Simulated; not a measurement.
# YNaS2, PBE: a self-consistent calculation at fixed positions

Program: an electronic-structure code (development build), plane waves with its own PAW datasets. The cell is strained, with displaced atoms. It was generated, and needn't be a real material.

## Input

Lengths are in Å, energies in eV and positions fractional. Keys for the starting density, mixing and convergence are left out.

```yaml
crystal:
  lattice:
    - [3.973977, -0.025234, -0.014452]
    - [-2.008842, 3.437518, -0.006756]
    - [-2.018439, 1.127254, 6.660273]
  atoms:
    - { symbol: "Y", position: [0.49561, 0.493436, 0.506127] }
    - { symbol: Na, position: [0.99417, 0.007046, 0.988077] }
    - { symbol: S, position: [0.249135, 0.768838, 0.730582] }
    - { symbol: S, position: [0.766189, 0.231535, 0.274328] }
kpoints:
  mp_grid: { grid: [5, 5, 3], shift: [0.5, 0.5, 0.5] }
magnetization:
  spin_polarized: false
scf:
  occupations: { method: fermi_dirac }
  lower_state_search: "off"
hamiltonian:
  pseudopotentials: { kind: paw }
  xc: pbe
basis:
  ecutwfc: 420
```

## Result

- Free energy: -7146.6789 eV per cell, -1786.6697 eV per atom (its zero depends on the PAW datasets)
- Energy extrapolated to zero smearing: -7146.6789 eV per cell
- Valence electrons: 32
- k-points at the start of the run: 38
- Spin: not polarised

Electrons near each atom are the smooth valence density's integral over a sphere (radii in Å: Y 1.40, Na 1.40, S 1.32). The spheres may overlap, only waves up to 11 Å⁻¹ are summed, and the values aren't ionic charges.

| Atom | Electrons |
|---|---|
| Y 1 | 8.84 |
| Na 2 | 8.26 |
| S 3 | 5.43 |
| S 4 | 5.39 |

Long-wave Fourier components of the smooth valence density, as its integral over the cell times exp(-iG·r), in electrons:

| h k l | d, Å | Re | Im |
|---|---|---|---|
| 0 0 1 | 6.657 | -2.27 | 0.96 |
| 1 -1 -1 | 3.407 | 0.81 | -0.09 |
| 0 1 0 | 3.380 | 1.84 | -0.55 |
| 1 0 0 | 3.363 | 1.44 | 0.07 |
| 0 0 2 | 3.329 | 6.58 | 0.78 |
| 1 -1 0 | 3.264 | 6.48 | 0.78 |
| 1 0 -1 | 3.244 | 6.41 | 0.32 |
| 0 1 1 | 3.231 | 6.41 | 0.34 |
| 1 -1 -2 | 2.845 | 16.3 | -0.21 |
| 0 1 -1 | 2.835 | 16.0 | -0.32 |
| 1 0 1 | 2.807 | 15.9 | 0.36 |
| 1 -1 1 | 2.611 | 3.05 | 1.11 |
| 1 0 -2 | 2.611 | 2.76 | -1.19 |
| 0 1 2 | 2.589 | 2.50 | 0.78 |

This state isn't known to be the ground state.
